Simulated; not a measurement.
# I2Cd4As6, r2SCAN: a self-consistent calculation at fixed positions

Program: an electronic-structure code (development build), plane waves with its own PAW datasets. The cell is strained, with displaced atoms. It was generated, and needn't be a real material.

## Input

Lengths are in Å, energies in eV and positions fractional. Keys for the starting density, mixing and convergence are left out.

```yaml
crystal:
  lattice:
    - [4.11373, 4.685238, 0.067146]
    - [3.977138, -4.565133, -0.230282]
    - [1.560603, -0.221355, -7.690505]
  atoms:
    - { symbol: I, position: [0.615441, 0.870964, 0.959351] }
    - { symbol: I, position: [0.875097, 0.620913, 0.475091] }
    - { symbol: Cd, position: [0.148404, 0.851092, 0.003832] }
    - { symbol: Cd, position: [0.858214, 0.138361, 0.496206] }
    - { symbol: Cd, position: [0.641296, 0.342375, 0.928001] }
    - { symbol: Cd, position: [0.36119, 0.641113, 0.417425] }
    - { symbol: As, position: [0.168244, 0.068271, 0.691561] }
    - { symbol: As, position: [0.066635, 0.170513, 0.188808] }
    - { symbol: As, position: [0.035678, 0.446431, 0.965654] }
    - { symbol: As, position: [0.461281, 0.032815, 0.462175] }
    - { symbol: As, position: [0.412631, 0.315848, 0.234002] }
    - { symbol: As, position: [0.325554, 0.417272, 0.740004] }
kpoints:
  mp_grid: { grid: [3, 3, 3], shift: [0.0, 0.5, 0.0] }
magnetization:
  spin_polarized: false
scf:
  occupations: { method: fermi_dirac }
  lower_state_search: "off"
hamiltonian:
  pseudopotentials: { kind: paw }
  xc: r2scan
basis:
  ecutwfc: 500
```

## Result

- Free energy: -77318.3039 eV per cell, -6443.1920 eV per atom (its zero depends on the PAW datasets)
- Energy extrapolated to zero smearing: -77318.3037 eV per cell
- Valence electrons: 204
- k-points at the start of the run: 14
- Spin: not polarised

Electrons near each atom are the smooth valence density's integral over a sphere (radii in Å: I 1.40, Cd 1.40, As 1.40). The spheres may overlap, only waves up to 11 Å⁻¹ are summed, and the values aren't ionic charges.

| Atom | Electrons |
|---|---|
| I 1 | 15.17 |
| I 2 | 15.16 |
| Cd 3 | 18.84 |
| Cd 4 | 18.85 |
| Cd 5 | 18.86 |
| Cd 6 | 18.83 |
| As 7 | 14.27 |
| As 8 | 14.44 |
| As 9 | 14.41 |
| As 10 | 14.33 |
| As 11 | 14.36 |
| As 12 | 14.27 |

Long-wave Fourier components of the smooth valence density, as the integral over the cell of the density times exp(-iG·r), in electrons:

| h k l | d, Å | Re | Im |
|---|---|---|---|
| 0 0 1 | 7.645 | 1.07 | -0.64 |
| 1 0 0 | 6.129 | -0.15 | -22.3 |
| 0 1 0 | 5.877 | 2.53 | -22.8 |
| 0 1 1 | 5.204 | -5.07 | -3.52 |
| 1 0 1 | 5.112 | 2.26 | -0.46 |
| 1 -1 0 | 4.617 | 1.92 | 2.02 |
| 1 0 -1 | 4.508 | 7.94 | -3.79 |
| 0 1 -1 | 4.257 | -7.56 | -0.26 |
| 1 -1 -1 | 4.070 | -9.10 | -18.3 |
| 1 1 0 | 3.946 | 14.3 | -1.37 |
| 1 1 1 | 3.871 | 0.11 | -1.47 |
| 1 -1 1 | 3.844 | 4.11 | -17.6 |
| 0 0 2 | 3.823 | 51.3 | 25.6 |
| 0 1 2 | 3.555 | -5.26 | 13.2 |

This state isn't known to be the ground state.
